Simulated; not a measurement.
# Ir8Y8, PBE: a self-consistent calculation at fixed positions

Program: an electronic-structure code (development build), plane waves with its own PAW datasets. The cell is strained, with displaced atoms. It was generated, and needn't be a real material.

## Input

Lengths are in Å, energies in eV and positions fractional. Keys for the starting density, mixing and convergence are left out.

```yaml
crystal:
  lattice:
    - [6.897831, 0.071878, -0.040725]
    - [0.071878, 6.91117, 0.002563]
    - [-0.040725, 0.002563, 6.817287]
  atoms:
    - { symbol: Ir, position: [0.020802, 0.980107, 0.993497] }
    - { symbol: Ir, position: [0.00112, 0.001278, 0.506413] }
    - { symbol: Ir, position: [0.991129, 0.51428, 0.01692] }
    - { symbol: Ir, position: [0.975817, 0.503493, 0.494863] }
    - { symbol: Ir, position: [0.48151, 0.990508, 0.00939] }
    - { symbol: Ir, position: [0.502973, 0.018149, 0.494127] }
    - { symbol: Ir, position: [0.49487, 0.489907, 0.006026] }
    - { symbol: Ir, position: [0.505676, 0.500165, 0.515061] }
    - { symbol: "Y", position: [0.244339, 0.24235, 0.264701] }
    - { symbol: "Y", position: [0.245016, 0.254463, 0.747969] }
    - { symbol: "Y", position: [0.252595, 0.748486, 0.244943] }
    - { symbol: "Y", position: [0.258894, 0.763992, 0.759654] }
    - { symbol: "Y", position: [0.750687, 0.261886, 0.251704] }
    - { symbol: "Y", position: [0.750215, 0.237646, 0.74505] }
    - { symbol: "Y", position: [0.749392, 0.741535, 0.25647] }
    - { symbol: "Y", position: [0.753938, 0.755859, 0.758583] }
kpoints:
  mp_grid: { grid: [3, 3, 3], shift: [0.5, 0.0, 0.5] }
magnetization:
  spin_polarized: false
scf:
  occupations: { method: fermi_dirac }
  lower_state_search: "off"
hamiltonian:
  pseudopotentials: { kind: paw }
  xc: pbe
basis:
  ecutwfc: 420
```

## Result

- Free energy: -126283.8696 eV per cell, -7892.7418 eV per atom (its zero depends on the PAW datasets)
- Energy extrapolated to zero smearing: -126283.7440 eV per cell
- Valence electrons: 224
- k-points at the start of the run: 14
- Spin: not polarised

Electrons near each atom are the smooth valence density's integral over a sphere (radii in Å: Ir 1.40, Y 1.40). The spheres may overlap, only waves up to 11 Å⁻¹ are summed, and the values aren't ionic charges.

| Atom | Electrons |
|---|---|
| Ir 1 | 15.95 |
| Ir 2 | 15.93 |
| Ir 3 | 15.91 |
| Ir 4 | 15.93 |
| Ir 5 | 15.93 |
| Ir 6 | 15.93 |
| Ir 7 | 15.89 |
| Ir 8 | 15.89 |
| Y 9 | 9.04 |
| Y 10 | 9.01 |
| Y 11 | 9.08 |
| Y 12 | 9.09 |
| Y 13 | 9.06 |
| Y 14 | 9.03 |
| Y 15 | 9.08 |
| Y 16 | 9.04 |

Long-wave Fourier components of the smooth valence density, as its integral over the cell times exp(-iG·r), in electrons:

| h k l | d, Å | Re | Im |
|---|---|---|---|
| 0 1 0 | 6.910 | 0.62 | 1.74 |
| 1 0 0 | 6.896 | -0.01 | -0.35 |
| 0 0 1 | 6.817 | -0.42 | -1.47 |
| 1 1 0 | 4.933 | 0.33 | -3.31 |
| 1 0 -1 | 4.877 | -0.16 | -5.58 |
| 0 1 1 | 4.855 | 0.17 | 9.36 |
| 0 1 -1 | 4.851 | -0.03 | 3.27 |
| 1 -1 0 | 4.831 | -0.01 | -10.8 |
| 1 0 1 | 4.820 | 0.07 | -6.35 |
| 1 1 -1 | 4.011 | 2.53 | -4.54 |
| 1 1 1 | 3.982 | -0.43 | 4.51 |
| 1 -1 -1 | 3.958 | 0.38 | -6.92 |
| 1 -1 1 | 3.925 | -3.07 | 2.34 |
| 0 2 0 | 3.455 | 41.0 | 0.78 |

This state isn't known to be the ground state.
